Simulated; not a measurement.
# Ga4S4, PBE: a self-consistent calculation at fixed positions

Program: an electronic-structure code (development build), plane waves with its own PAW datasets. The cell is strained, with displaced atoms. It was generated, and needn't be a real material.

## Input

Lengths are in Å, energies in eV and positions fractional. Keys for the starting density, mixing and convergence are left out.

```yaml
crystal:
  lattice:
    - [1.776998, 3.07903, 0.000581]
    - [-1.778365, 3.079819, -0.000296]
    - [0.003793, 0.000713, 15.373735]
  atoms:
    - { symbol: Ga, position: [0.386183, 0.321335, 0.166965] }
    - { symbol: Ga, position: [0.62497, 0.683148, 0.676876] }
    - { symbol: Ga, position: [0.331559, 0.351372, 0.341769] }
    - { symbol: Ga, position: [0.661468, 0.663493, 0.823651] }
    - { symbol: S, position: [0.373502, 0.346655, 0.607277] }
    - { symbol: S, position: [0.634919, 0.691235, 0.098426] }
    - { symbol: S, position: [0.281757, 0.348879, 0.897136] }
    - { symbol: S, position: [0.655552, 0.710119, 0.407015] }
kpoints:
  mp_grid: { grid: [6, 6, 2], shift: [0.0, 0.0, 0.0] }
magnetization:
  spin_polarized: false
scf:
  occupations: { method: fermi_dirac }
  lower_state_search: "off"
hamiltonian:
  pseudopotentials: { kind: paw }
  xc: pbe
basis:
  ecutwfc: 420
```

## Result

- Free energy: -18744.4059 eV per cell, -2343.0507 eV per atom (its zero depends on the PAW datasets)
- Energy extrapolated to zero smearing: -18744.4058 eV per cell
- Valence electrons: 76
- k-points at the start of the run: 40
- Spin: not polarised

Electrons near each atom are the smooth valence density's integral over a sphere (radii in Å: Ga 1.40, S 1.32). The spheres may overlap, only waves up to 11 Å⁻¹ are summed, and the values aren't ionic charges.

| Atom | Electrons |
|---|---|
| Ga 1 | 12.27 |
| Ga 2 | 12.49 |
| Ga 3 | 12.27 |
| Ga 4 | 12.37 |
| S 5 | 5.48 |
| S 6 | 5.47 |
| S 7 | 5.39 |
| S 8 | 5.47 |

Long-wave Fourier components of the smooth valence density, as its integral over the cell times exp(-iG·r), in electrons:

| h k l | d, Å | Re | Im |
|---|---|---|---|
| 0 0 1 | 15.374 | -0.56 | 1.64 |
| 0 0 2 | 7.687 | -19.1 | 0.45 |
| 0 0 3 | 5.125 | -0.27 | -6.30 |
| 0 0 4 | 3.843 | -28.7 | 2.02 |
| 0 1 0 | 3.080 | -23.0 | 1.40 |
| 1 1 0 | 3.079 | -19.3 | 0.69 |
| 1 0 0 | 3.079 | -28.8 | -0.07 |
| 0 0 5 | 3.075 | 2.06 | 2.86 |
| 0 1 -1 | 3.020 | 22.3 | 0.13 |
| 0 1 1 | 3.019 | -21.8 | -1.00 |
| 1 1 1 | 3.019 | 24.0 | -1.94 |
| 1 1 -1 | 3.019 | -24.3 | 0.29 |
| 1 0 1 | 3.019 | -18.8 | 1.06 |
| 1 0 -1 | 3.018 | 19.9 | 1.08 |

This state isn't known to be the ground state.
